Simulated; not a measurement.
# Be8Os4, PBE with spin-orbit coupling: a self-consistent calculation at fixed positions

Program: an electronic-structure code (development build), plane waves with its own PAW datasets. The cell is a known structure type with other elements put in, at an estimated volume. It was generated, and needn't be a real material.

## Input

Lengths are in Å, energies in eV and positions fractional. Keys for the starting density, mixing and convergence are left out.

```yaml
crystal:
  lattice:
    - [4.267744, 0.0, 0.0]
    - [-2.133872, 3.695979, 0.0]
    - [0.0, 0.0, 6.943776]
  atoms:
    - { symbol: Be, position: [0.83031, 0.66062, 0.25] }
    - { symbol: Be, position: [0.16969, 0.83031, 0.75] }
    - { symbol: Be, position: [0.33938, 0.16969, 0.25] }
    - { symbol: Be, position: [0.16969, 0.33938, 0.75] }
    - { symbol: Be, position: [0.83031, 0.16969, 0.25] }
    - { symbol: Be, position: [0.66062, 0.83031, 0.75] }
    - { symbol: Be, position: [0.0, 0.0, 0.0] }
    - { symbol: Be, position: [0.0, 0.0, 0.5] }
    - { symbol: Os, position: [0.3333, 0.6667, 0.06161] }
    - { symbol: Os, position: [0.6666, 0.3333, 0.56161] }
    - { symbol: Os, position: [0.3333, 0.6667, 0.43839] }
    - { symbol: Os, position: [0.6667, 0.3334, 0.93839] }
kpoints:
  mp_grid: { grid: [5, 5, 3], shift: [0.0, 0.0, 0.0] }
magnetization:
  noncollinear: true
  spin_orbit: true
scf:
  occupations: { method: cold, width: 0.0213 }
hamiltonian:
  pseudopotentials: { kind: paw_fr }
  xc: pbe
basis:
  ecutwfc: 420
```

## Result

- Free energy: -46400.3150 eV per cell, -3866.6929 eV per atom (its zero depends on the PAW datasets)
- Energy extrapolated to zero smearing: -46400.3146 eV per cell
- Valence electrons: 80
- k-points at the start of the run: 24
- Spin: spinor wavefunctions, with every site's spin moment under 0.01 μB

Electrons near each atom are the smooth valence density's integral over a sphere (radii in Å: Be 1.31, Os 1.40). The spheres may overlap, only waves up to 11 Å⁻¹ are summed, and the values aren't ionic charges.

| Atom | Electrons |
|---|---|
| Be 1 | 2.83 |
| Be 2 | 2.83 |
| Be 3 | 2.83 |
| Be 4 | 2.83 |
| Be 5 | 2.83 |
| Be 6 | 2.83 |
| Be 7 | 2.79 |
| Be 8 | 2.79 |
| Os 9 | 15.27 |
| Os 10 | 15.27 |
| Os 11 | 15.27 |
| Os 12 | 15.27 |

Long-wave Fourier components of the smooth valence density, as its integral over the cell times exp(-iG·r), in electrons:

| h k l | d, Å | Re | Im |
|---|---|---|---|
| 0 1 0 | 3.696 | -18.9 | 0.00 |
| 1 0 0 | 3.696 | -18.9 | 0.00 |
| 1 -1 0 | 3.696 | -19.0 | -0.01 |
| 0 0 2 | 3.472 | 26.1 | 0.00 |
| 0 1 1 | 3.263 | 11.4 | 0.00 |
| 0 1 -1 | 3.263 | -11.4 | 0.00 |
| 1 0 1 | 3.263 | -11.4 | 0.00 |
| 1 0 -1 | 3.263 | 11.4 | 0.00 |
| 1 -1 1 | 3.263 | 11.4 | 0.00 |
| 1 -1 -1 | 3.263 | -11.4 | 0.00 |
| 0 1 2 | 2.530 | -10.2 | 0.00 |
| 0 1 -2 | 2.530 | -10.2 | 0.00 |
| 1 0 2 | 2.530 | -10.2 | 0.00 |
| 1 0 -2 | 2.530 | -10.2 | 0.00 |

This state isn't known to be the ground state.
